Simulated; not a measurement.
# Tl8Sr4, r2SCAN: a self-consistent calculation at fixed positions

Program: an electronic-structure code (development build), plane waves with its own PAW datasets. The cell is strained, with displaced atoms. It was generated, and needn't be a real material.

## Input

Lengths are in Å, energies in eV and positions fractional. Keys for the starting density, mixing and convergence are left out.

```yaml
crystal:
  lattice:
    - [7.558844, 4.377658, 0.100452]
    - [-2.544338, 4.420481, 0.012726]
    - [2.578286, 4.463878, 8.291994]
  atoms:
    - { symbol: Tl, position: [0.421649, 0.774172, 0.459804] }
    - { symbol: Tl, position: [0.940073, 0.271512, 0.43831] }
    - { symbol: Tl, position: [0.344826, 0.018983, 0.957063] }
    - { symbol: Tl, position: [0.842839, 0.535329, 0.95923] }
    - { symbol: Tl, position: [0.128299, 0.48282, 0.059554] }
    - { symbol: Tl, position: [0.646601, 0.987642, 0.042591] }
    - { symbol: Tl, position: [0.053787, 0.722277, 0.543397] }
    - { symbol: Tl, position: [0.534091, 0.217076, 0.561331] }
    - { symbol: Sr, position: [0.382821, 0.379979, 0.246528] }
    - { symbol: Sr, position: [0.872045, 0.880137, 0.242042] }
    - { symbol: Sr, position: [0.11337, 0.116428, 0.767678] }
    - { symbol: Sr, position: [0.635457, 0.64147, 0.733701] }
kpoints:
  mp_grid: { grid: [3, 4, 3], shift: [0.0, 0.0, 0.5] }
magnetization:
  spin_polarized: false
scf:
  occupations: { method: fermi_dirac }
  lower_state_search: "off"
hamiltonian:
  pseudopotentials: { kind: paw }
  xc: r2scan
basis:
  ecutwfc: 500
```

## Result

- Free energy: -105894.2486 eV per cell, -8824.5207 eV per atom (its zero depends on the PAW datasets)
- Energy extrapolated to zero smearing: -105894.2144 eV per cell
- Valence electrons: 144
- k-points at the start of the run: 19
- Spin: not polarised

Electrons near each atom are the smooth valence density's integral over a sphere (radii in Å: Tl 1.40, Sr 1.40). The spheres may overlap, only waves up to 11 Å⁻¹ are summed, and the values aren't ionic charges.

| Atom | Electrons |
|---|---|
| Tl 1 | 11.39 |
| Tl 2 | 11.38 |
| Tl 3 | 11.37 |
| Tl 4 | 11.41 |
| Tl 5 | 11.40 |
| Tl 6 | 11.40 |
| Tl 7 | 11.38 |
| Tl 8 | 11.38 |
| Sr 9 | 8.02 |
| Sr 10 | 8.03 |
| Sr 11 | 8.03 |
| Sr 12 | 8.02 |

Long-wave Fourier components of the smooth valence density, as its integral over the cell times exp(-iG·r), in electrons:

| h k l | d, Å | Re | Im |
|---|---|---|---|
| 0 0 1 | 8.234 | 1.18 | -1.18 |
| 1 0 1 | 7.790 | 1.36 | 0.12 |
| 1 0 0 | 7.643 | 1.50 | -0.40 |
| 0 1 1 | 4.879 | -0.21 | 1.37 |
| 0 1 0 | 4.865 | 1.51 | 1.50 |
| 1 0 2 | 4.696 | 0.70 | 2.06 |
| 1 0 -1 | 4.600 | 2.04 | 4.87 |
| 1 1 1 | 4.409 | -10.4 | -2.15 |
| 1 -1 0 | 4.399 | -11.6 | -2.33 |
| 2 0 1 | 4.367 | -13.4 | -4.66 |
| 0 0 2 | 4.117 | 34.5 | -2.79 |
| 1 1 2 | 3.913 | 19.9 | 2.77 |
| 2 0 2 | 3.895 | -18.8 | -0.48 |
| 1 -1 1 | 3.892 | 18.9 | 0.77 |

This state isn't known to be the ground state.
